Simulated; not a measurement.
# Ta2Se4Sn2, PBE: a self-consistent calculation at fixed positions

Program: an electronic-structure code (development build), plane waves with its own PAW datasets. The cell is a known structure type with other elements put in, then strained and with its atoms displaced. It was generated, and needn't be a real material.

## Input

Lengths are in Å, energies in eV and positions fractional. Keys for the starting density, mixing and convergence are left out.

```yaml
crystal:
  lattice:
    - [1.808403, 3.134897, -0.047517]
    - [-1.630762, 3.032335, -0.020475]
    - [-0.142671, -0.207109, 17.890493]
  atoms:
    - { symbol: Ta, position: [0.33828, 0.326292, 0.253913] }
    - { symbol: Ta, position: [0.644736, 0.672008, 0.752232] }
    - { symbol: Se, position: [0.004346, 0.000987, 0.161944] }
    - { symbol: Se, position: [0.005505, 0.999254, 0.661261] }
    - { symbol: Se, position: [0.000148, 0.98947, 0.340492] }
    - { symbol: Se, position: [0.011157, 0.98959, 0.838248] }
    - { symbol: Sn, position: [0.00756, 0.003703, 0.998782] }
    - { symbol: Sn, position: [0.003322, 0.998686, 0.501498] }
kpoints:
  mp_grid: { grid: [6, 6, 1], shift: [0.0, 0.5, 0.0] }
magnetization:
  spin_polarized: false
scf:
  occupations: { method: fermi_dirac }
  lower_state_search: "off"
hamiltonian:
  pseudopotentials: { kind: paw }
  xc: pbe
basis:
  ecutwfc: 420
```

## Result

- Free energy: -53793.6852 eV per cell, -6724.2106 eV per atom (its zero depends on the PAW datasets)
- Energy extrapolated to zero smearing: -53793.6281 eV per cell
- Valence electrons: 118
- k-points at the start of the run: 18
- Spin: not polarised

Electrons near each atom are the smooth valence density's integral over a sphere (radii in Å: Ta 1.40, Se 1.40, Sn 1.40). The spheres may overlap, only waves up to 11 Å⁻¹ are summed, and the values aren't ionic charges.

| Atom | Electrons |
|---|---|
| Ta 1 | 11.34 |
| Ta 2 | 11.36 |
| Se 3 | 15.21 |
| Se 4 | 15.24 |
| Se 5 | 15.31 |
| Se 6 | 15.31 |
| Sn 7 | 12.03 |
| Sn 8 | 12.03 |

Long-wave Fourier components of the smooth valence density, as the integral over the cell of the density times exp(-iG·r), in electrons:

| h k l | d, Å | Re | Im |
|---|---|---|---|
| 0 0 1 | 17.886 | -0.38 | 0.32 |
| 0 0 2 | 8.943 | -24.5 | 1.02 |
| 0 0 3 | 5.962 | 0.25 | 0.16 |
| 0 0 4 | 4.471 | 7.08 | -1.09 |
| 0 0 5 | 3.577 | 0.64 | 1.03 |
| 1 1 0 | 3.079 | 54.5 | -1.09 |
| 1 0 0 | 3.077 | 53.0 | -2.45 |
| 1 1 -1 | 3.046 | -12.6 | -2.05 |
| 1 0 -1 | 3.045 | 10.0 | 0.06 |
| 1 1 1 | 3.023 | 12.2 | -0.23 |
| 1 0 1 | 3.020 | -10.3 | -0.77 |
| 0 0 6 | 2.981 | 45.8 | 0.65 |
| 1 0 -2 | 2.931 | 4.09 | 0.68 |
| 1 1 -2 | 2.931 | 4.17 | -0.12 |

This state isn't known to be the ground state.
